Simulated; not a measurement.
# S, PBE: a self-consistent calculation at fixed positions

Program: an electronic-structure code (development build), plane waves with its own PAW datasets. The system is an isolated atom, molecule or cluster in a periodic box.

## Input

Lengths are in Å, energies in eV and positions fractional. Keys for the starting density, mixing and convergence are left out.

```yaml
crystal:
  lattice:
    - [6.305991, 0.0, 0.0]
    - [0.0, 7.986728, 0.0]
    - [0.0, 0.0, 7.271748]
  atoms:
    - { symbol: S, position: [0.867739, 0.46192, 0.247329] }
kpoints:
  mp_grid: { grid: [1, 1, 1], shift: [0.0, 0.0, 0.0] }
magnetization:
  spin_polarized: false
scf:
  occupations: { method: fermi_dirac }
  lower_state_search: "off"
hamiltonian:
  pseudopotentials: { kind: paw }
  xc: pbe
basis:
  ecutwfc: 420
```

## Result

- Free energy: -898.3224 eV per cell, -898.3224 eV per atom (its zero depends on the PAW datasets)
- Energy extrapolated to zero smearing: -898.1315 eV per cell
- Valence electrons: 6
- k-points at the start of the run: 1
- Spin: not polarised

Electrons near each atom are the smooth valence density's integral over a sphere (radii in Å: S 1.32). The spheres may overlap, only waves up to 11 Å⁻¹ are summed, and the values aren't ionic charges.

| Atom | Electrons |
|---|---|
| S 1 | 4.70 |

Long-wave Fourier components of the smooth valence density, as its integral over the cell times exp(-iG·r), in electrons:

| h k l | d, Å | Re | Im |
|---|---|---|---|
| 0 1 0 | 7.987 | -5.11 | -1.25 |
| 0 0 1 | 7.272 | 0.09 | -5.13 |
| 1 0 0 | 6.306 | 3.29 | 3.61 |
| 0 1 1 | 5.377 | -1.14 | 4.37 |
| 0 1 -1 | 5.377 | 1.00 | -4.41 |
| 1 1 0 | 4.949 | -2.07 | -3.78 |
| 1 -1 0 | 4.949 | -3.57 | -2.40 |
| 1 0 1 | 4.764 | 3.15 | -2.78 |
| 1 0 -1 | 4.764 | -3.05 | 2.88 |
| 1 1 1 | 4.091 | -3.28 | 1.72 |
| 1 1 -1 | 4.091 | 3.22 | -1.83 |
| 1 -1 1 | 4.091 | -2.12 | 3.04 |
| 1 -1 -1 | 4.091 | 2.02 | -3.11 |
| 0 2 0 | 3.993 | 3.20 | 1.66 |

This state isn't known to be the ground state.
